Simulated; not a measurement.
# Co2RbO6Na7, PBE: a self-consistent calculation at fixed positions

Program: an electronic-structure code (development build), plane waves with its own PAW datasets. The cell is disordered. It was generated, and needn't be a real material.

## Input

Lengths are in Å, energies in eV and positions fractional. Keys for the starting density, mixing and convergence are left out.

```yaml
crystal:
  lattice:
    - [6.221482, 0.377045, -0.088406]
    - [-0.282856, 7.122805, 0.987]
    - [-0.232189, -0.204968, 5.975062]
  atoms:
    - { symbol: Co, position: [0.252274, 0.98451, 0.683911] }
    - { symbol: Co, position: [0.832417, 0.815911, 0.87231] }
    - { symbol: Rb, position: [0.262808, 0.758352, 0.122032] }
    - { symbol: O, position: [0.464056, 0.820498, 0.506777] }
    - { symbol: O, position: [0.03884, 0.428491, 0.370341] }
    - { symbol: O, position: [0.366566, 0.308855, 0.541203] }
    - { symbol: O, position: [0.509808, 0.306699, 0.305695] }
    - { symbol: Na, position: [0.247172, 0.330513, 0.016472] }
    - { symbol: Na, position: [0.01357, 0.096523, 0.322549] }
    - { symbol: Na, position: [0.220803, 0.600173, 0.632654] }
    - { symbol: Na, position: [0.675648, 0.488388, 0.028998] }
    - { symbol: Na, position: [0.614369, 0.079151, 0.067551] }
    - { symbol: O, position: [0.896735, 0.255301, 0.922859] }
    - { symbol: O, position: [0.98921, 0.170365, 0.688589] }
    - { symbol: Na, position: [0.731212, 0.505053, 0.545044] }
    - { symbol: Na, position: [0.643275, 0.086756, 0.586391] }
kpoints:
  mp_grid: { grid: [3, 3, 3], shift: [0.5, 0.0, 0.5] }
magnetization:
  spin_polarized: false
scf:
  occupations: { method: fermi_dirac }
  lower_state_search: "off"
hamiltonian:
  pseudopotentials: { kind: paw }
  xc: pbe
basis:
  ecutwfc: 420
```

## Result

- Free energy: -27315.6992 eV per cell, -1707.2312 eV per atom (its zero depends on the PAW datasets)
- Energy extrapolated to zero smearing: -27315.3795 eV per cell
- Valence electrons: 142
- k-points at the start of the run: 14
- Spin: not polarised

Electrons near each atom are the smooth valence density's integral over a sphere (radii in Å: Co 1.39, Rb 1.40, O 0.95, Na 1.40). The spheres may overlap, only waves up to 11 Å⁻¹ are summed, and the values aren't ionic charges.

| Atom | Electrons |
|---|---|
| Co 1 | 16.28 |
| Co 2 | 16.09 |
| Rb 3 | 7.53 |
| O 4 | 5.47 |
| O 5 | 5.41 |
| O 6 | 5.37 |
| O 7 | 5.50 |
| Na 8 | 8.36 |
| Na 9 | 8.36 |
| Na 10 | 8.41 |
| Na 11 | 8.41 |
| Na 12 | 8.41 |
| O 13 | 5.47 |
| O 14 | 5.42 |
| Na 15 | 8.30 |
| Na 16 | 8.58 |

Long-wave Fourier components of the smooth valence density, as its integral over the cell times exp(-iG·r), in electrons:

| h k l | d, Å | Re | Im |
|---|---|---|---|
| 0 1 0 | 7.155 | 12.3 | -10.7 |
| 1 0 0 | 6.222 | 1.74 | -1.55 |
| 0 0 1 | 5.941 | -4.95 | 20.1 |
| 0 1 1 | 4.828 | -14.0 | 20.4 |
| 1 1 0 | 4.753 | 1.03 | -3.25 |
| 1 -1 0 | 4.639 | 1.58 | -3.74 |
| 1 0 -1 | 4.425 | 4.88 | 8.96 |
| 0 1 -1 | 4.350 | 12.0 | -9.89 |
| 1 0 1 | 4.179 | 6.64 | 22.1 |
| 1 -1 -1 | 3.871 | 5.68 | -2.67 |
| 1 1 1 | 3.760 | -0.38 | 6.96 |
| 1 1 -1 | 3.664 | -8.23 | 17.8 |
| 0 2 0 | 3.577 | 6.23 | 4.79 |
| 1 -1 1 | 3.474 | 17.7 | 5.56 |

This state isn't known to be the ground state.
